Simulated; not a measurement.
# Ba2I2F2, a composed functional: a self-consistent calculation at fixed positions

Program: an electronic-structure code (development build), plane waves with its own PAW datasets. The cell is strained, with displaced atoms. It was generated, and needn't be a real material. It carries a charge of +1 e.

## Input

Lengths are in Å, energies in eV and positions fractional. Keys for the starting density, mixing and convergence are left out.

```yaml
crystal:
  lattice:
    - [4.769697, -0.224208, 0.070588]
    - [-0.224208, 4.453574, -0.083496]
    - [0.120761, -0.142844, 7.909588]
  atoms:
    - { symbol: Ba, position: [0.280282, 0.357373, 0.192854] }
    - { symbol: Ba, position: [0.785629, 0.7299, 0.853797] }
    - { symbol: I, position: [0.262325, 0.215223, 0.651408] }
    - { symbol: I, position: [0.740276, 0.744589, 0.346217] }
    - { symbol: F, position: [0.695761, 0.241105, 0.02178] }
    - { symbol: F, position: [0.222186, 0.851684, 0.98264] }
kpoints:
  mp_grid: { grid: [4, 4, 3], shift: [0.0, 0.5, 0.5] }
magnetization:
  spin_polarized: false
scf:
  occupations: { method: fermi_dirac }
  lower_state_search: "off"
hamiltonian:
  pseudopotentials: { kind: paw }
  xc: { exchange: r2scan, correlation: pbe }
total_charge: 1
basis:
  ecutwfc: 500
```

## Result

- Free energy: -28620.5991 eV per cell, -4770.0998 eV per atom (its zero depends on the PAW datasets)
- Energy extrapolated to zero smearing: -28620.4967 eV per cell
- Valence electrons: 67
- k-points at the start of the run: 24
- Spin: not polarised

Electrons near each atom are the smooth valence density's integral over a sphere (radii in Å: Ba 1.40, I 1.40, F 0.96). The spheres may overlap, only waves up to 11 Å⁻¹ are summed, and the values aren't ionic charges.

| Atom | Electrons |
|---|---|
| Ba 1 | 7.36 |
| Ba 2 | 7.34 |
| I 3 | 14.98 |
| I 4 | 15.08 |
| F 5 | 6.74 |
| F 6 | 6.74 |

Long-wave Fourier components of the smooth valence density, as the integral over the cell of the density times exp(-iG·r), in electrons:

| h k l | d, Å | Re | Im |
|---|---|---|---|
| 0 0 1 | 7.903 | 3.57 | -1.49 |
| 1 0 0 | 4.751 | -2.72 | -0.25 |
| 0 1 0 | 4.436 | 2.24 | 0.27 |
| 1 0 1 | 4.122 | 13.4 | 3.33 |
| 1 0 -1 | 4.024 | -12.6 | -0.93 |
| 0 0 2 | 3.952 | -1.50 | 1.14 |
| 0 1 -1 | 3.927 | -9.48 | -4.89 |
| 0 1 1 | 3.812 | 12.0 | 5.62 |
| 1 -1 0 | 3.410 | 19.8 | -8.40 |
| 1 -1 1 | 3.186 | -12.2 | -4.78 |
| 1 1 0 | 3.097 | -16.2 | 0.28 |
| 1 -1 -1 | 3.080 | -23.1 | -3.81 |
| 1 0 2 | 3.080 | -22.5 | 3.18 |
| 0 1 -2 | 3.003 | 31.1 | 0.53 |

This state isn't known to be the ground state.
